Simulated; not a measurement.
# Ga4YLu, PBEsol: a self-consistent calculation at fixed positions

Program: an electronic-structure code (development build), plane waves with its own PAW datasets. The cell is a known structure type with other elements put in, then strained and with its atoms displaced. It was generated, and needn't be a real material.

## Input

Lengths are in Å, energies in eV and positions fractional. Keys for the starting density, mixing and convergence are left out.

```yaml
crystal:
  lattice:
    - [4.496872, 0.013948, 0.005403]
    - [-2.236357, 3.931146, -0.005368]
    - [0.008601, -0.004901, 7.171613]
  atoms:
    - { symbol: Ga, position: [0.705496, 0.334229, 0.260876] }
    - { symbol: Ga, position: [0.643545, 0.270458, 0.786666] }
    - { symbol: Ga, position: [0.318166, 0.664969, 0.308862] }
    - { symbol: Ga, position: [0.366835, 0.690872, 0.689245] }
    - { symbol: "Y", position: [0.957455, 0.047369, 0.987658] }
    - { symbol: Lu, position: [0.950235, 0.959819, 0.500569] }
kpoints:
  mp_grid: { grid: [5, 5, 3], shift: [0.5, 0.0, 0.0] }
magnetization:
  spin_polarized: false
scf:
  occupations: { method: fermi_dirac }
  lower_state_search: "off"
hamiltonian:
  pseudopotentials: { kind: paw }
  xc: pbesol
basis:
  ecutwfc: 420
```

## Result

- Free energy: -33381.5088 eV per cell, -5563.5848 eV per atom (its zero depends on the PAW datasets)
- Energy extrapolated to zero smearing: -33381.4548 eV per cell
- Valence electrons: 88
- k-points at the start of the run: 38
- Spin: not polarised

Electrons near each atom are the smooth valence density's integral over a sphere (radii in Å: Ga 1.40, Y 1.40, Lu 1.40). The spheres may overlap, only waves up to 11 Å⁻¹ are summed, and the values aren't ionic charges.

| Atom | Electrons |
|---|---|
| Ga 1 | 12.08 |
| Ga 2 | 12.15 |
| Ga 3 | 12.13 |
| Ga 4 | 12.17 |
| Y 5 | 8.94 |
| Lu 6 | 22.95 |

Long-wave Fourier components of the smooth valence density, as its integral over the cell times exp(-iG·r), in electrons:

| h k l | d, Å | Re | Im |
|---|---|---|---|
| 0 0 1 | 7.172 | -20.6 | 0.49 |
| 0 1 0 | 3.938 | 9.99 | 2.23 |
| 1 0 0 | 3.916 | 4.73 | 8.90 |
| 1 -1 0 | 3.895 | 0.34 | 7.66 |
| 0 0 2 | 3.586 | -8.23 | 6.47 |
| 0 1 -1 | 3.454 | -9.52 | -20.2 |
| 0 1 1 | 3.450 | -8.42 | -8.95 |
| 1 0 1 | 3.439 | -8.85 | -2.06 |
| 1 0 -1 | 3.435 | -9.25 | 7.89 |
| 1 -1 1 | 3.427 | -12.0 | -3.46 |
| 1 -1 -1 | 3.419 | -9.71 | -6.81 |
| 0 1 -2 | 2.653 | 24.6 | 7.63 |
| 0 1 2 | 2.650 | 35.5 | 5.02 |
| 1 0 2 | 2.646 | 29.4 | 1.74 |

This state isn't known to be the ground state.
